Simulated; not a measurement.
# Cs2Te6AgRb, a composed functional: a self-consistent calculation at fixed positions

Program: an electronic-structure code (development build), plane waves with its own PAW datasets. The cell is a known structure type with other elements put in, at an estimated volume. It was generated, and needn't be a real material.

## Input

Lengths are in Å, energies in eV and positions fractional. Keys for the starting density, mixing and convergence are left out.

```yaml
crystal:
  lattice:
    - [0.0, 5.670041, 5.670041]
    - [5.670041, 0.0, 5.670041]
    - [5.670041, 5.670041, 0.0]
  atoms:
    - { symbol: Cs, position: [0.25, 0.25, 0.25] }
    - { symbol: Cs, position: [0.75, 0.75, 0.75] }
    - { symbol: Te, position: [0.78, 0.22, 0.22] }
    - { symbol: Te, position: [0.22, 0.78, 0.22] }
    - { symbol: Te, position: [0.22, 0.78, 0.78] }
    - { symbol: Te, position: [0.78, 0.22, 0.78] }
    - { symbol: Te, position: [0.22, 0.22, 0.78] }
    - { symbol: Te, position: [0.78, 0.78, 0.22] }
    - { symbol: Ag, position: [0.0, 0.0, 0.0] }
    - { symbol: Rb, position: [0.5, 0.5, 0.5] }
kpoints:
  mp_grid: { grid: [3, 3, 3], shift: [0.0, 0.0, 0.0] }
magnetization:
  spin_polarized: false
scf:
  occupations: { method: gaussian, width: 0.2796 }
  lower_state_search: "off"
hamiltonian:
  pseudopotentials: { kind: paw }
  xc: { exchange: r2scan, correlation: pbe }
basis:
  ecutwfc: 500
```

## Result

- Free energy: -64218.8798 eV per cell, -6421.8880 eV per atom (its zero depends on the PAW datasets)
- Energy extrapolated to zero smearing: -64218.6884 eV per cell
- Valence electrons: 142
- k-points at the start of the run: 4
- Spin: not polarised

Electrons near each atom are the smooth valence density's integral over a sphere (radii in Å: Cs 1.40, Te 1.40, Ag 1.40, Rb 1.40). The spheres may overlap, only waves up to 11 Å⁻¹ are summed, and the values aren't ionic charges.

| Atom | Electrons |
|---|---|
| Cs 1 | 6.70 |
| Cs 2 | 6.70 |
| Te 3 | 14.13 |
| Te 4 | 14.13 |
| Te 5 | 14.13 |
| Te 6 | 14.13 |
| Te 7 | 14.13 |
| Te 8 | 14.13 |
| Ag 9 | 18.85 |
| Rb 10 | 7.57 |

Long-wave Fourier components of the smooth valence density, as its integral over the cell times exp(-iG·r), in electrons:

| h k l | d, Å | Re | Im |
|---|---|---|---|
| 0 0 1 | 6.547 | 25.6 | 0.00 |
| 0 1 0 | 6.547 | 25.6 | 0.00 |
| 1 0 0 | 6.547 | 25.6 | 0.00 |
| 1 1 1 | 6.547 | 25.6 | 0.00 |
| 0 1 1 | 5.670 | 39.6 | 0.00 |
| 1 0 1 | 5.670 | 39.6 | 0.00 |
| 1 1 0 | 5.670 | 39.6 | 0.00 |
| 0 1 -1 | 4.009 | 9.59 | 0.00 |
| 1 0 -1 | 4.009 | 9.59 | 0.00 |
| 1 1 2 | 4.009 | 9.59 | 0.00 |
| 1 -1 0 | 4.009 | 9.59 | 0.00 |
| 1 2 1 | 4.009 | 9.59 | 0.00 |
| 2 1 1 | 4.009 | 9.59 | 0.00 |
| 0 1 2 | 3.419 | 5.45 | 0.00 |

This state isn't known to be the ground state.
